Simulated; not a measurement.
# Zn2V4O16Mg2Al4, PBE: a self-consistent calculation at fixed positions

Program: an electronic-structure code (development build), plane waves with its own PAW datasets. The cell is a stack of two films. It was generated, and needn't be a real material.

## Input

Lengths are in Å, energies in eV and positions fractional. Keys for the starting density, mixing and convergence are left out.

```yaml
crystal:
  lattice:
    - [5.977199, -0.08629, -0.119112]
    - [-2.91387, -5.047394, 0.01579]
    - [-0.210372, 0.089256, 10.929993]
  atoms:
    - { symbol: Zn, position: [0.288797, 0.586346, 0.034766] }
    - { symbol: Zn, position: [0.614055, 0.247285, 0.156983] }
    - { symbol: V, position: [0.129225, 0.265625, 0.330936], spin: 2.0 }
    - { symbol: V, position: [0.627118, 0.754283, 0.333429], spin: 2.0 }
    - { symbol: V, position: [0.129457, 0.757284, 0.33119], spin: 2.0 }
    - { symbol: V, position: [0.969564, 0.909855, 0.085448], spin: 2.0 }
    - { symbol: O, position: [0.804738, 0.630435, 0.21378] }
    - { symbol: O, position: [0.002174, 0.438596, 0.441492] }
    - { symbol: O, position: [0.794632, 0.069337, 0.217454] }
    - { symbol: O, position: [0.282987, 0.586492, 0.233243] }
    - { symbol: O, position: [0.255713, 0.071531, 0.216454] }
    - { symbol: O, position: [0.431836, 0.875304, 0.436658] }
    - { symbol: O, position: [0.957263, 0.931956, 0.429129] }
    - { symbol: O, position: [0.438042, 0.44582, 0.44339] }
    - { symbol: Mg, position: [0.798145, 0.467927, 0.560942] }
    - { symbol: Mg, position: [0.132248, 0.135415, 0.673859] }
    - { symbol: Al, position: [0.6338, 0.133292, 0.842764] }
    - { symbol: Al, position: [0.12841, 0.651485, 0.838548] }
    - { symbol: Al, position: [0.623973, 0.632993, 0.83546] }
    - { symbol: Al, position: [0.461656, 0.801583, 0.621918] }
    - { symbol: O, position: [0.306456, 0.49227, 0.735872] }
    - { symbol: O, position: [0.481207, 0.319063, 0.948048] }
    - { symbol: O, position: [0.314537, 0.938506, 0.726627] }
    - { symbol: O, position: [0.805425, 0.470037, 0.742433] }
    - { symbol: O, position: [0.774551, 0.956189, 0.737242] }
    - { symbol: O, position: [0.957368, 0.771773, 0.948697] }
    - { symbol: O, position: [0.463067, 0.796591, 0.936794] }
    - { symbol: O, position: [0.933498, 0.301542, 0.94373] }
kpoints:
  mp_grid: { grid: [4, 4, 2], shift: [0.0, 0.0, 0.0] }
magnetization:
  spin_polarized: true
scf:
  occupations: { method: gaussian, width: 0.1053 }
hamiltonian:
  pseudopotentials: { kind: paw }
  xc: pbe
basis:
  ecutwfc: 420
```

## Result

- Free energy: -33381.4844 eV per cell, -1192.1959 eV per atom (its zero depends on the PAW datasets)
- Energy extrapolated to zero smearing: -33381.4533 eV per cell
- Valence electrons: 204
- k-points at the start of the run: 20
- Spin: collinear

Electrons near each atom are the smooth valence density's integral over a sphere (radii in Å: Zn 1.40, V 1.40, O 0.95, Mg 1.40, Al 1.40). The spheres may overlap, only waves up to 11 Å⁻¹ are summed, and the values aren't ionic charges. The spin moments are the program's own, from other spheres that don't overlap.

| Atom | Electrons | Spin moment, μB |
|---|---|---|
| Zn 1 | 12.28 | 0.01 |
| Zn 2 | 11.41 | 0.01 |
| V 3 | 12.78 | 1.26 |
| V 4 | 12.71 | 1.35 |
| V 5 | 12.79 | 1.31 |
| V 6 | 12.87 | 1.28 |
| O 7 | 5.70 | -0.02 |
| O 8 | 5.71 | 0.01 |
| O 9 | 5.68 | -0.01 |
| O 10 | 5.71 | -0.01 |
| O 11 | 5.71 | 0.00 |
| O 12 | 5.66 | -0.02 |
| O 13 | 5.67 | -0.01 |
| O 14 | 5.61 | -0.03 |
| Mg 15 | 9.32 | 0.01 |
| Mg 16 | 9.38 | 0.00 |
| Al 17 | 2.92 | 0.00 |
| Al 18 | 3.05 | 0.00 |
| Al 19 | 2.94 | 0.00 |
| Al 20 | 2.55 | 0.03 |
| O 21 | 5.78 | 0.02 |
| O 22 | 5.59 | 0.01 |
| O 23 | 5.81 | 0.01 |
| O 24 | 5.77 | 0.01 |
| O 25 | 5.76 | 0.01 |
| O 26 | 5.83 | -0.04 |
| O 27 | 5.95 | 0.01 |
| O 28 | 5.65 | 0.01 |

Long-wave Fourier components of the smooth valence density, as its integral over the cell times exp(-iG·r), in electrons:

| h k l | d, Å | Re | Im |
|---|---|---|---|
| 0 0 1 | 10.923 | 1.60 | -31.1 |
| 0 0 2 | 5.461 | -16.8 | 12.7 |
| 1 0 0 | 5.216 | 14.2 | -7.71 |
| 0 1 0 | 5.088 | -5.30 | 13.0 |
| 1 -1 0 | 5.087 | 8.15 | 4.93 |
| 1 0 -1 | 4.786 | -2.56 | 6.01 |
| 1 -1 -1 | 4.657 | -5.63 | 4.59 |
| 0 1 -1 | 4.641 | -5.76 | 4.87 |
| 1 0 1 | 4.632 | -8.23 | -3.34 |
| 0 1 1 | 4.585 | 13.4 | -2.42 |
| 1 -1 1 | 4.568 | 0.14 | -6.53 |
| 1 0 -2 | 3.854 | -9.67 | 2.94 |
| 1 -1 -2 | 3.770 | 12.6 | 0.01 |
| 0 1 -2 | 3.753 | 1.98 | 11.4 |

This state isn't known to be the ground state.
